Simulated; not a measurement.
# Fe4Sb4S4, r2SCAN: a self-consistent calculation at fixed positions

Program: an electronic-structure code (development build), plane waves with its own PAW datasets. The cell is a crystal's, with a point defect. It was generated, and needn't be a real material.

## Input

Lengths are in Å, energies in eV and positions fractional. Keys for the starting density, mixing and convergence are left out.

```yaml
crystal:
  lattice:
    - [5.75226, 0.083328, 0.015497]
    - [0.082213, 5.667509, 0.128027]
    - [-2.116715, 0.089808, 5.44797]
  atoms:
    - { symbol: Fe, position: [0.288444, 0.013959, 0.285705] }
    - { symbol: Fe, position: [0.694883, 0.509171, 0.21165] }
    - { symbol: Fe, position: [0.710107, 0.006204, 0.696196] }
    - { symbol: Sb, position: [0.297096, 0.52197, 0.809911] }
    - { symbol: Sb, position: [0.132301, 0.128488, 0.875788] }
    - { symbol: Sb, position: [0.868037, 0.610456, 0.636638] }
    - { symbol: Sb, position: [0.85707, 0.868493, 0.154555] }
    - { symbol: Fe, position: [0.159616, 0.363163, 0.378749] }
    - { symbol: S, position: [0.648514, 0.153058, 0.322817] }
    - { symbol: S, position: [0.34867, 0.622076, 0.208038] }
    - { symbol: S, position: [0.319005, 0.883267, 0.686096] }
    - { symbol: S, position: [0.651101, 0.395892, 0.82344] }
kpoints:
  mp_grid: { grid: [4, 3, 4], shift: [0.0, 0.0, 0.0] }
magnetization:
  spin_polarized: false
scf:
  occupations: { method: fermi_dirac }
  lower_state_search: "off"
hamiltonian:
  pseudopotentials: { kind: paw }
  xc: r2scan
basis:
  ecutwfc: 500
```

## Result

- Free energy: -47551.5016 eV per cell, -3962.6251 eV per atom (its zero depends on the PAW datasets)
- Energy extrapolated to zero smearing: -47551.3677 eV per cell
- Valence electrons: 148
- k-points at the start of the run: 26
- Spin: not polarised

Electrons near each atom are the smooth valence density's integral over a sphere (radii in Å: Fe 1.40, Sb 1.40, S 1.32). The spheres may overlap, only waves up to 11 Å⁻¹ are summed, and the values aren't ionic charges.

| Atom | Electrons |
|---|---|
| Fe 1 | 16.57 |
| Fe 2 | 16.91 |
| Fe 3 | 16.33 |
| Sb 4 | 14.33 |
| Sb 5 | 13.72 |
| Sb 6 | 13.77 |
| Sb 7 | 13.45 |
| Fe 8 | 15.83 |
| S 9 | 5.79 |
| S 10 | 5.86 |
| S 11 | 5.91 |
| S 12 | 5.97 |

Long-wave Fourier components of the smooth valence density, as the integral over the cell of the density times exp(-iG·r), in electrons:

| h k l | d, Å | Re | Im |
|---|---|---|---|
| 0 1 0 | 5.662 | -0.83 | -2.26 |
| 0 0 1 | 5.450 | -3.17 | -5.18 |
| 1 0 0 | 5.364 | 6.65 | -1.15 |
| 1 0 -1 | 4.780 | 2.23 | -2.71 |
| 0 1 1 | 4.017 | 0.97 | 4.69 |
| 1 1 0 | 3.980 | -15.3 | -2.49 |
| 0 1 -1 | 3.842 | 4.63 | 0.76 |
| 1 -1 0 | 3.812 | 18.0 | -1.07 |
| 1 -1 -1 | 3.654 | 36.9 | 6.16 |
| 1 1 -1 | 3.651 | 38.8 | -6.81 |
| 1 0 1 | 3.277 | -5.45 | 2.51 |
| 1 1 1 | 2.904 | -1.22 | 0.13 |
| 1 0 -2 | 2.885 | -33.5 | -5.89 |
| 2 0 -1 | 2.847 | 4.84 | -4.28 |

This state isn't known to be the ground state. Spin polarisation was switched off, and a magnetic state may lie much lower.
